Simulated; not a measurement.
# YIr3Br, r2SCAN: a self-consistent calculation at fixed positions

Program: an electronic-structure code (development build), plane waves with its own PAW datasets. The cell is a known structure type with other elements put in, then strained and with its atoms displaced. It was generated, and needn't be a real material.

## Input

Lengths are in Å, energies in eV and positions fractional. Keys for the starting density, mixing and convergence are left out.

```yaml
crystal:
  lattice:
    - [4.538239, -0.036289, -0.030395]
    - [-0.036289, 4.644418, -0.006674]
    - [-0.030395, -0.006674, 4.61892]
  atoms:
    - { symbol: "Y", position: [0.013006, 0.993149, 0.996177] }
    - { symbol: Ir, position: [0.982406, 0.498959, 0.516065] }
    - { symbol: Ir, position: [0.51044, 0.016136, 0.483784] }
    - { symbol: Ir, position: [0.503965, 0.516013, 0.031493] }
    - { symbol: Br, position: [0.494292, 0.504251, 0.501045] }
kpoints:
  mp_grid: { grid: [4, 4, 4], shift: [0.5, 0.5, 0.5] }
magnetization:
  spin_polarized: false
scf:
  occupations: { method: fermi_dirac }
  lower_state_search: "off"
hamiltonian:
  pseudopotentials: { kind: paw }
  xc: r2scan
basis:
  ecutwfc: 500
```

## Result

- Free energy: -42493.8136 eV per cell, -8498.7627 eV per atom (its zero depends on the PAW datasets)
- Energy extrapolated to zero smearing: -42493.7474 eV per cell
- Valence electrons: 69
- k-points at the start of the run: 32
- Spin: not polarised

Electrons near each atom are the smooth valence density's integral over a sphere (radii in Å: Y 1.40, Ir 1.40, Br 1.40). The spheres may overlap, only waves up to 11 Å⁻¹ are summed, and the values aren't ionic charges.

| Atom | Electrons |
|---|---|
| Y 1 | 8.67 |
| Ir 2 | 16.21 |
| Ir 3 | 16.13 |
| Ir 4 | 16.19 |
| Br 5 | 7.63 |

Long-wave Fourier components of the smooth valence density, as its integral over the cell times exp(-iG·r), in electrons:

| h k l | d, Å | Re | Im |
|---|---|---|---|
| 0 1 0 | 4.644 | -10.4 | 0.36 |
| 0 0 1 | 4.619 | -10.5 | -2.47 |
| 1 0 0 | 4.537 | -10.4 | 1.91 |
| 0 1 -1 | 3.280 | -1.94 | 2.38 |
| 1 -1 0 | 3.272 | -2.17 | -1.22 |
| 0 1 1 | 3.270 | -1.75 | 2.49 |
| 1 0 -1 | 3.259 | -1.94 | -6.46 |
| 1 1 0 | 3.220 | -2.07 | -0.98 |
| 1 0 1 | 3.216 | -1.96 | 2.46 |
| 1 -1 -1 | 2.679 | 28.3 | 2.87 |
| 1 -1 1 | 2.660 | 28.5 | -0.42 |
| 1 1 -1 | 2.656 | 28.1 | -0.08 |
| 1 1 1 | 2.627 | 27.8 | -3.29 |
| 0 2 0 | 2.322 | 26.8 | -2.64 |

This state isn't known to be the ground state.
